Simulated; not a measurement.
# Ba2YCu4O8, PBE +U: a self-consistent calculation at fixed positions

Program: an electronic-structure code (development build), plane waves with its own PAW datasets. The cell is strained, with displaced atoms. It was generated, and needn't be a real material.

## Input

Lengths are in Å, energies in eV and positions fractional. Keys for the starting density, mixing and convergence are left out.

```yaml
crystal:
  lattice:
    - [-3.773992, -0.005967, 0.041303]
    - [-0.00602, -3.790634, 0.077317]
    - [-0.14323, 1.623966, 13.432047]
  atoms:
    - { symbol: Ba, position: [0.506761, 0.638088, 0.272158] }
    - { symbol: Ba, position: [0.501107, 0.366625, 0.72808] }
    - { symbol: "Y", position: [0.508291, 0.501233, 0.998152] }
    - { symbol: Cu, position: [0.994458, 0.220452, 0.426699], spin: 1.0 }
    - { symbol: Cu, position: [0.009279, 0.785649, 0.574389], spin: -1.0 }
    - { symbol: Cu, position: [0.997268, 0.049839, 0.121089], spin: 1.0 }
    - { symbol: Cu, position: [0.990501, 0.937905, 0.874962], spin: -1.0 }
    - { symbol: O, position: [0.995711, 0.144718, 0.289951] }
    - { symbol: O, position: [0.001091, 0.865997, 0.711144] }
    - { symbol: O, position: [0.503213, 0.042767, 0.107636] }
    - { symbol: O, position: [0.502404, 0.955316, 0.894658] }
    - { symbol: O, position: [0.990361, 0.552306, 0.108494] }
    - { symbol: O, position: [0.997639, 0.4444, 0.894814] }
    - { symbol: O, position: [0.992589, 0.715583, 0.438692] }
    - { symbol: O, position: [0.99005, 0.28715, 0.561829] }
kpoints:
  mp_grid: { grid: [5, 5, 2], shift: [0.5, 0.5, 0.5] }
magnetization:
  spin_polarized: true
scf:
  occupations: { method: fermi_dirac }
hamiltonian:
  pseudopotentials: { kind: paw }
  xc: pbe
  hubbard:
    projectors: all-electron-ortho-atomic
    sites: [{ species: Cu, l: d, u_eff: 5.82 }]
basis:
  ecutwfc: 420
```

## Result

- Free energy: -46787.0497 eV per cell, -3119.1366 eV per atom (its zero depends on the PAW datasets)
- Energy extrapolated to zero smearing: -46787.0020 eV per cell
- Valence electrons: 155
- k-points at the start of the run: 25
- Spin: collinear
- Total spin moment of the cell: about 0.0 μB

Electrons near each atom are the smooth valence density's integral over a sphere (radii in Å: Ba 1.40, Y 1.40, Cu 1.40, O 0.95). The spheres may overlap, only waves up to 11 Å⁻¹ are summed, and the values aren't ionic charges. The spin moments are the program's own, from other spheres that don't overlap.

| Atom | Electrons | Spin moment, μB |
|---|---|---|
| Ba 1 | 7.42 | 0.00 |
| Ba 2 | 7.42 | 0.00 |
| Y 3 | 9.04 | 0.00 |
| Cu 4 | 19.69 | -0.03 |
| Cu 5 | 19.66 | -0.01 |
| Cu 6 | 19.50 | 0.29 |
| Cu 7 | 19.49 | -0.25 |
| O 8 | 5.66 | 0.00 |
| O 9 | 5.67 | 0.00 |
| O 10 | 5.71 | 0.04 |
| O 11 | 5.72 | -0.04 |
| O 12 | 5.71 | 0.03 |
| O 13 | 5.72 | -0.03 |
| O 14 | 5.67 | 0.00 |
| O 15 | 5.67 | 0.00 |

Long-wave Fourier components of the smooth valence density, as its integral over the cell times exp(-iG·r), in electrons:

| h k l | d, Å | Re | Im |
|---|---|---|---|
| 0 0 1 | 13.460 | 5.91 | 0.43 |
| 0 0 2 | 6.730 | 19.5 | 0.06 |
| 0 0 3 | 4.487 | -22.2 | -0.32 |
| 1 0 0 | 3.773 | 66.8 | 2.64 |
| 0 1 0 | 3.772 | 27.4 | 0.94 |
| 0 1 -1 | 3.731 | 27.9 | 0.58 |
| 1 0 1 | 3.654 | -21.7 | 1.68 |
| 1 0 -1 | 3.613 | -22.8 | 1.09 |
| 0 1 1 | 3.542 | -7.28 | 1.26 |
| 0 1 -2 | 3.441 | -12.3 | 0.63 |
| 0 0 4 | 3.365 | -37.3 | -0.61 |
| 1 0 2 | 3.322 | 17.4 | 0.10 |
| 1 0 -2 | 3.261 | 20.4 | 0.54 |
| 0 1 2 | 3.159 | 5.91 | -1.26 |

This state isn't known to be the ground state.
